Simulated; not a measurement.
# Pt2Au, LDA: a self-consistent calculation at fixed positions

Program: an electronic-structure code (development build), plane waves with its own PAW datasets. The cell is a crystal's, with a point defect. It was generated, and needn't be a real material.

## Input

Lengths are in Å, energies in eV and positions fractional. Keys for the starting density, mixing and convergence are left out.

```yaml
crystal:
  lattice:
    - [1.643847, 2.838973, 0.007867]
    - [-1.635656, 2.834243, 0.004797]
    - [0.004841, 0.011528, 5.167481]
  atoms:
    - { symbol: Pt, position: [0.324687, 0.324156, 0.23949] }
    - { symbol: Pt, position: [0.65862, 0.661428, 0.763057] }
    - { symbol: Au, position: [0.942939, 0.983362, 0.470732] }
kpoints:
  mp_grid: { grid: [6, 6, 4], shift: [0.5, 0.0, 0.5] }
magnetization:
  spin_polarized: false
scf:
  occupations: { method: fermi_dirac }
  lower_state_search: "off"
hamiltonian:
  pseudopotentials: { kind: paw }
  xc: lda
basis:
  ecutwfc: 420
```

## Result

- Free energy: -37348.2809 eV per cell, -12449.4270 eV per atom (its zero depends on the PAW datasets)
- Energy extrapolated to zero smearing: -37348.2482 eV per cell
- Valence electrons: 55
- k-points at the start of the run: 72
- Spin: not polarised

Electrons near each atom are the smooth valence density's integral over a sphere (radii in Å: Pt 1.40, Au 1.40). The spheres may overlap, only waves up to 11 Å⁻¹ are summed, and the values aren't ionic charges.

| Atom | Electrons |
|---|---|
| Pt 1 | 17.82 |
| Pt 2 | 17.22 |
| Au 3 | 19.38 |

Long-wave Fourier components of the smooth valence density, as its integral over the cell times exp(-iG·r), in electrons:

| h k l | d, Å | Re | Im |
|---|---|---|---|
| 0 0 1 | 5.167 | -13.4 | -2.89 |
| 1 0 0 | 2.843 | 0.13 | 3.30 |
| 1 1 0 | 2.837 | -0.57 | 3.91 |
| 0 1 0 | 2.836 | 0.97 | 0.67 |
| 0 0 2 | 2.584 | -9.01 | 3.92 |
| 1 0 1 | 2.495 | -24.2 | -5.68 |
| 1 1 1 | 2.491 | 6.89 | -4.51 |
| 1 0 -1 | 2.487 | 5.27 | -0.81 |
| 0 1 1 | 2.487 | -25.1 | -3.32 |
| 0 1 -1 | 2.485 | 5.25 | 1.54 |
| 1 1 -1 | 2.482 | -24.8 | -4.28 |
| 1 0 2 | 1.916 | 9.28 | 4.53 |
| 1 1 2 | 1.914 | 11.8 | 5.39 |
| 0 1 2 | 1.910 | 10.0 | 3.10 |

This state isn't known to be the ground state.
